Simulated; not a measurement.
# K2Sn2Sb2, PBE: a self-consistent calculation at fixed positions

Program: an electronic-structure code (development build), plane waves with its own PAW datasets. The cell is strained, with displaced atoms. It was generated, and needn't be a real material.

## Input

Lengths are in Å, energies in eV and positions fractional. Keys for the starting density, mixing and convergence are left out.

```yaml
crystal:
  lattice:
    - [2.193455, 3.784514, -0.002535]
    - [-2.170445, 3.771229, 0.007967]
    - [-0.031727, 0.009474, 13.129166]
  atoms:
    - { symbol: K, position: [0.336079, 0.325457, 0.684156] }
    - { symbol: K, position: [0.685292, 0.640597, 0.199382] }
    - { symbol: Sn, position: [0.066901, 0.995574, 0.994838] }
    - { symbol: Sn, position: [0.964196, 0.031788, 0.502623] }
    - { symbol: Sb, position: [0.292683, 0.345455, 0.385688] }
    - { symbol: Sb, position: [0.670667, 0.694705, 0.895748] }
kpoints:
  mp_grid: { grid: [5, 5, 2], shift: [0.5, 0.0, 0.0] }
magnetization:
  spin_polarized: false
scf:
  occupations: { method: fermi_dirac }
  lower_state_search: "off"
hamiltonian:
  pseudopotentials: { kind: paw }
  xc: pbe
basis:
  ecutwfc: 420
```

## Result

- Free energy: -28094.6288 eV per cell, -4682.4381 eV per atom (its zero depends on the PAW datasets)
- Energy extrapolated to zero smearing: -28094.6249 eV per cell
- Valence electrons: 76
- k-points at the start of the run: 26
- Spin: not polarised

Electrons near each atom are the smooth valence density's integral over a sphere (radii in Å: K 1.40, Sn 1.40, Sb 1.40). The spheres may overlap, only waves up to 11 Å⁻¹ are summed, and the values aren't ionic charges.

| Atom | Electrons |
|---|---|
| K 1 | 7.84 |
| K 2 | 7.84 |
| Sn 3 | 12.29 |
| Sn 4 | 12.21 |
| Sb 5 | 13.12 |
| Sb 6 | 13.19 |

Long-wave Fourier components of the smooth valence density, as its integral over the cell times exp(-iG·r), in electrons:

| h k l | d, Å | Re | Im |
|---|---|---|---|
| 0 0 1 | 13.129 | -0.18 | -0.35 |
| 0 0 2 | 6.564 | 18.3 | 16.1 |
| 0 0 3 | 4.376 | 2.68 | 4.14 |
| 1 0 0 | 3.789 | 5.12 | -2.29 |
| 1 1 0 | 3.778 | -1.02 | -3.54 |
| 0 1 0 | 3.769 | 3.17 | -1.14 |
| 1 0 -1 | 3.644 | 0.39 | 13.8 |
| 1 0 1 | 3.637 | -4.23 | 11.1 |
| 1 1 1 | 3.632 | -0.23 | -19.2 |
| 1 1 -1 | 3.629 | -1.18 | -19.9 |
| 0 1 1 | 3.627 | -0.70 | 22.9 |
| 0 1 -1 | 3.618 | 4.09 | 16.4 |
| 1 0 -2 | 3.286 | 17.9 | 1.94 |
| 0 0 4 | 3.282 | 1.04 | 18.1 |

This state isn't known to be the ground state.
